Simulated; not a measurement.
# Rh3BLu, a composed functional: a self-consistent calculation at fixed positions

Program: an electronic-structure code (development build), plane waves with its own PAW datasets. The cell is disordered. It was generated, and needn't be a real material.

## Input

Lengths are in Å, energies in eV and positions fractional. Keys for the starting density, mixing and convergence are left out.

```yaml
crystal:
  lattice:
    - [5.048582, -0.292253, 0.222474]
    - [0.758609, 4.401177, 0.356241]
    - [0.290949, -0.461466, 3.595821]
  atoms:
    - { symbol: Rh, position: [0.562866, 0.129391, 0.191403] }
    - { symbol: Rh, position: [0.288231, 0.485407, 0.820821] }
    - { symbol: Rh, position: [0.805923, 0.592208, 0.142463] }
    - { symbol: B, position: [0.483284, 0.886345, 0.696506] }
    - { symbol: Lu, position: [0.042554, 0.035705, 0.496708] }
kpoints:
  mp_grid: { grid: [4, 4, 5], shift: [0.0, 0.5, 0.5] }
magnetization:
  spin_polarized: false
scf:
  occupations: { method: methfessel_paxton, width: 0.0146 }
  lower_state_search: "off"
hamiltonian:
  pseudopotentials: { kind: paw }
  xc: { exchange: r2scan, correlation: pbe }
basis:
  ecutwfc: 500
```

## Result

- Free energy: -34142.6045 eV per cell, -6828.5209 eV per atom (its zero depends on the PAW datasets)
- Energy extrapolated to zero smearing: -34142.6045 eV per cell
- Valence electrons: 79
- k-points at the start of the run: 40
- Spin: not polarised

Electrons near each atom are the smooth valence density's integral over a sphere (radii in Å: Rh 1.40, B 1.15, Lu 1.40). The spheres may overlap, only waves up to 11 Å⁻¹ are summed, and the values aren't ionic charges.

| Atom | Electrons |
|---|---|
| Rh 1 | 16.59 |
| Rh 2 | 16.32 |
| Rh 3 | 16.26 |
| B 4 | 2.75 |
| Lu 5 | 22.96 |

Long-wave Fourier components of the smooth valence density, as its integral over the cell times exp(-iG·r), in electrons:

| h k l | d, Å | Re | Im |
|---|---|---|---|
| 1 0 0 | 4.982 | 6.68 | -0.86 |
| 0 1 0 | 4.445 | 5.94 | -6.83 |
| 0 0 1 | 3.602 | -2.22 | -8.70 |
| 1 1 0 | 3.536 | 3.06 | 6.01 |
| 1 -1 0 | 3.134 | 12.3 | -4.73 |
| 1 0 1 | 3.127 | 2.98 | 10.6 |
| 0 1 -1 | 2.867 | -21.3 | 12.6 |
| 1 0 -1 | 2.748 | -37.1 | 5.09 |
| 0 1 1 | 2.734 | -25.5 | -4.49 |
| 1 1 1 | 2.599 | -22.8 | 20.6 |
| 1 -1 1 | 2.517 | -34.0 | 5.06 |
| 2 0 0 | 2.491 | 5.39 | -3.85 |
| 1 1 -1 | 2.454 | -14.2 | 1.95 |
| 2 1 0 | 2.295 | 20.2 | -28.1 |

This state isn't known to be the ground state.
